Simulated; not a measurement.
# Ti3Ni, a composed functional: a self-consistent calculation at fixed positions

Program: an electronic-structure code (development build), plane waves with its own PAW datasets. The cell is a known structure type with other elements put in, at an estimated volume. It was generated, and needn't be a real material.

## Input

Lengths are in Å, energies in eV and positions fractional. Keys for the starting density, mixing and convergence are left out.

```yaml
crystal:
  lattice:
    - [3.864136, 0.0, 0.0]
    - [0.0, 3.864136, 0.0]
    - [0.0, 0.0, 3.864136]
  atoms:
    - { symbol: Ti, position: [0.0, 0.5, 0.5], spin: 1.0 }
    - { symbol: Ti, position: [0.5, 0.0, 0.5], spin: 1.0 }
    - { symbol: Ti, position: [0.5, 0.5, 0.0], spin: 1.0 }
    - { symbol: Ni, position: [0.0, 0.0, 0.0], spin: 2.0 }
kpoints:
  mp_grid: { grid: [5, 5, 5], shift: [0, 0, 0] }
magnetization:
  spin_polarized: true
scf:
  occupations: { method: cold, width: 0.1674 }
hamiltonian:
  pseudopotentials: { kind: paw }
  xc: { preset: r2scan0, exx: 0.053 }
basis:
  ecutwfc: 500
```

## Result

- Free energy: -13356.7962 eV per cell, -3339.1991 eV per atom (its zero depends on the PAW datasets)
- Energy extrapolated to zero smearing: -13356.8024 eV per cell
- Valence electrons: 54
- k-points at the start of the run: 10
- Spin: collinear
- Total spin moment of the cell: about 2.5 μB

Electrons near each atom are the smooth valence density's integral over a sphere (radii in Å: Ti 1.40, Ni 1.38). The spheres may overlap, only waves up to 11 Å⁻¹ are summed, and the values aren't ionic charges. The spin moments are the program's own, from other spheres that don't overlap.

| Atom | Electrons | Spin moment, μB |
|---|---|---|
| Ti 1 | 11.11 | 0.57 |
| Ti 2 | 11.11 | 0.57 |
| Ti 3 | 11.11 | 0.57 |
| Ni 4 | 17.91 | 0.38 |

Long-wave Fourier components of the smooth valence density, as its integral over the cell times exp(-iG·r), in electrons:

| h k l | d, Å | Re | Im |
|---|---|---|---|
| 0 0 1 | 3.864 | 6.47 | 0.00 |
| 0 1 0 | 3.864 | 6.47 | 0.00 |
| 1 0 0 | 3.864 | 6.47 | 0.00 |
| 0 1 1 | 2.732 | 6.31 | 0.00 |
| 0 1 -1 | 2.732 | 6.31 | 0.00 |
| 1 0 1 | 2.732 | 6.31 | 0.00 |
| 1 0 -1 | 2.732 | 6.31 | 0.00 |
| 1 1 0 | 2.732 | 6.31 | 0.00 |
| 1 -1 0 | 2.732 | 6.31 | 0.00 |
| 1 1 1 | 2.231 | 27.7 | 0.00 |
| 1 1 -1 | 2.231 | 27.7 | 0.00 |
| 1 -1 1 | 2.231 | 27.7 | 0.00 |
| 1 -1 -1 | 2.231 | 27.7 | 0.00 |
| 0 0 2 | 1.932 | 23.9 | 0.00 |

This state isn't known to be the ground state.
